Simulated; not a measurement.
# Ba2Cl2Zn2Sb2, PBE: a self-consistent calculation at fixed positions

Program: an electronic-structure code (development build), plane waves with its own PAW datasets. The cell is a known structure type with other elements put in, at an estimated volume. It was generated, and needn't be a real material.

## Input

Lengths are in Å, energies in eV and positions fractional. Keys for the starting density, mixing and convergence are left out.

```yaml
crystal:
  lattice:
    - [4.702181, 0.0, 0.0]
    - [0.0, 4.702181, 0.0]
    - [0.0, 0.0, 10.360202]
  atoms:
    - { symbol: Ba, position: [0.75, 0.75, 0.35079] }
    - { symbol: Ba, position: [0.25, 0.25, 0.64921] }
    - { symbol: Cl, position: [0.25, 0.75, 0.5] }
    - { symbol: Cl, position: [0.75, 0.25, 0.5] }
    - { symbol: Zn, position: [0.25, 0.75, 0.0] }
    - { symbol: Zn, position: [0.75, 0.25, 0.0] }
    - { symbol: Sb, position: [0.25, 0.25, 0.16604] }
    - { symbol: Sb, position: [0.75, 0.75, 0.83396] }
kpoints:
  mp_grid: { grid: [4, 4, 2], shift: [0.0, 0.0, 0.5] }
magnetization:
  spin_polarized: false
scf:
  occupations: { method: fermi_dirac }
  lower_state_search: "off"
hamiltonian:
  pseudopotentials: { kind: paw }
  xc: pbe
basis:
  ecutwfc: 420
```

## Result

- Free energy: -33673.6806 eV per cell, -4209.2101 eV per atom (its zero depends on the PAW datasets)
- Energy extrapolated to zero smearing: -33673.6637 eV per cell
- Valence electrons: 88
- k-points at the start of the run: 6
- Spin: not polarised

Electrons near each atom are the smooth valence density's integral over a sphere (radii in Å: Ba 1.40, Cl 1.28, Zn 1.40, Sb 1.40). The spheres may overlap, only waves up to 11 Å⁻¹ are summed, and the values aren't ionic charges.

| Atom | Electrons |
|---|---|
| Ba 1 | 7.43 |
| Ba 2 | 7.43 |
| Cl 3 | 6.38 |
| Cl 4 | 6.38 |
| Zn 5 | 10.95 |
| Zn 6 | 10.95 |
| Sb 7 | 13.09 |
| Sb 8 | 13.09 |

Long-wave Fourier components of the smooth valence density, as its integral over the cell times exp(-iG·r), in electrons:

| h k l | d, Å | Re | Im |
|---|---|---|---|
| 0 0 1 | 10.360 | 13.7 | 0.00 |
| 0 0 2 | 5.180 | 15.9 | 0.00 |
| 0 1 1 | 4.282 | -10.7 | 0.00 |
| 0 1 -1 | 4.282 | 10.7 | 0.00 |
| 1 0 1 | 4.282 | -10.7 | 0.00 |
| 1 0 -1 | 4.282 | 10.7 | 0.00 |
| 0 1 2 | 3.482 | -25.7 | 0.00 |
| 0 1 -2 | 3.482 | 25.7 | 0.00 |
| 1 0 2 | 3.482 | -25.7 | 0.00 |
| 1 0 -2 | 3.482 | 25.7 | 0.00 |
| 0 0 3 | 3.453 | -2.02 | 0.00 |
| 1 1 0 | 3.325 | -1.59 | 0.00 |
| 1 -1 0 | 3.325 | 1.59 | 0.00 |
| 1 1 1 | 3.166 | 4.82 | 0.00 |

This state isn't known to be the ground state.
